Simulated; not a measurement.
# Mo2Pd2O8, PBE: a self-consistent calculation at fixed positions

Program: an electronic-structure code (development build), plane waves with its own PAW datasets. The cell is a known structure type with other elements put in, then strained and with its atoms displaced. It was generated, and needn't be a real material.

## Input

Lengths are in Å, energies in eV and positions fractional. Keys for the starting density, mixing and convergence are left out.

```yaml
crystal:
  lattice:
    - [4.584428, -0.04069, 0.024927]
    - [-0.049698, 5.728242, 0.009781]
    - [3.9e-05, 0.008576, 4.845613]
  atoms:
    - { symbol: Mo, position: [0.991579, 0.812671, 0.253089] }
    - { symbol: Mo, position: [0.997144, 0.183903, 0.751071] }
    - { symbol: Pd, position: [0.499391, 0.69356, 0.747645] }
    - { symbol: Pd, position: [0.499957, 0.310876, 0.245005] }
    - { symbol: O, position: [0.264756, 0.617674, 0.402017] }
    - { symbol: O, position: [0.729349, 0.638101, 0.092609] }
    - { symbol: O, position: [0.751548, 0.374442, 0.594232] }
    - { symbol: O, position: [0.261938, 0.376981, 0.881889] }
    - { symbol: O, position: [0.788925, 0.890525, 0.554095] }
    - { symbol: O, position: [0.225348, 0.887287, 0.941998] }
    - { symbol: O, position: [0.208817, 0.118262, 0.439789] }
    - { symbol: O, position: [0.775144, 0.113413, 0.03815] }
kpoints:
  mp_grid: { grid: [4, 3, 4], shift: [0.5, 0.0, 0.5] }
magnetization:
  spin_polarized: false
scf:
  occupations: { method: fermi_dirac }
  lower_state_search: "off"
hamiltonian:
  pseudopotentials: { kind: paw }
  xc: pbe
basis:
  ecutwfc: 420
```

## Result

- Free energy: -28390.7380 eV per cell, -2365.8948 eV per atom (its zero depends on the PAW datasets)
- Energy extrapolated to zero smearing: -28390.6378 eV per cell
- Valence electrons: 112
- k-points at the start of the run: 24
- Spin: not polarised

Electrons near each atom are the smooth valence density's integral over a sphere (radii in Å: Mo 1.40, Pd 1.40, O 0.95). The spheres may overlap, only waves up to 11 Å⁻¹ are summed, and the values aren't ionic charges.

| Atom | Electrons |
|---|---|
| Mo 1 | 14.19 |
| Mo 2 | 14.61 |
| Pd 3 | 17.71 |
| Pd 4 | 17.55 |
| O 5 | 5.72 |
| O 6 | 5.82 |
| O 7 | 5.78 |
| O 8 | 5.79 |
| O 9 | 5.87 |
| O 10 | 5.79 |
| O 11 | 5.83 |
| O 12 | 5.86 |

Long-wave Fourier components of the smooth valence density, as its integral over the cell times exp(-iG·r), in electrons:

| h k l | d, Å | Re | Im |
|---|---|---|---|
| 0 1 0 | 5.728 | -1.03 | 0.13 |
| 0 0 1 | 4.846 | -0.12 | 1.03 |
| 1 0 0 | 4.584 | -5.74 | 0.62 |
| 0 1 1 | 3.706 | -3.29 | 0.47 |
| 0 1 -1 | 3.693 | 4.58 | -0.38 |
| 1 -1 0 | 3.610 | 20.7 | 1.65 |
| 1 1 0 | 3.549 | 19.5 | 0.19 |
| 1 0 1 | 3.339 | -1.28 | 0.86 |
| 1 0 -1 | 3.321 | -1.85 | 0.01 |
| 1 -1 1 | 2.898 | -34.1 | -1.78 |
| 1 -1 -1 | 2.892 | 32.3 | 0.55 |
| 1 1 1 | 2.872 | 32.8 | 0.68 |
| 0 2 0 | 2.864 | -24.2 | 0.28 |
| 1 1 -1 | 2.854 | -31.8 | -0.22 |

This state isn't known to be the ground state.
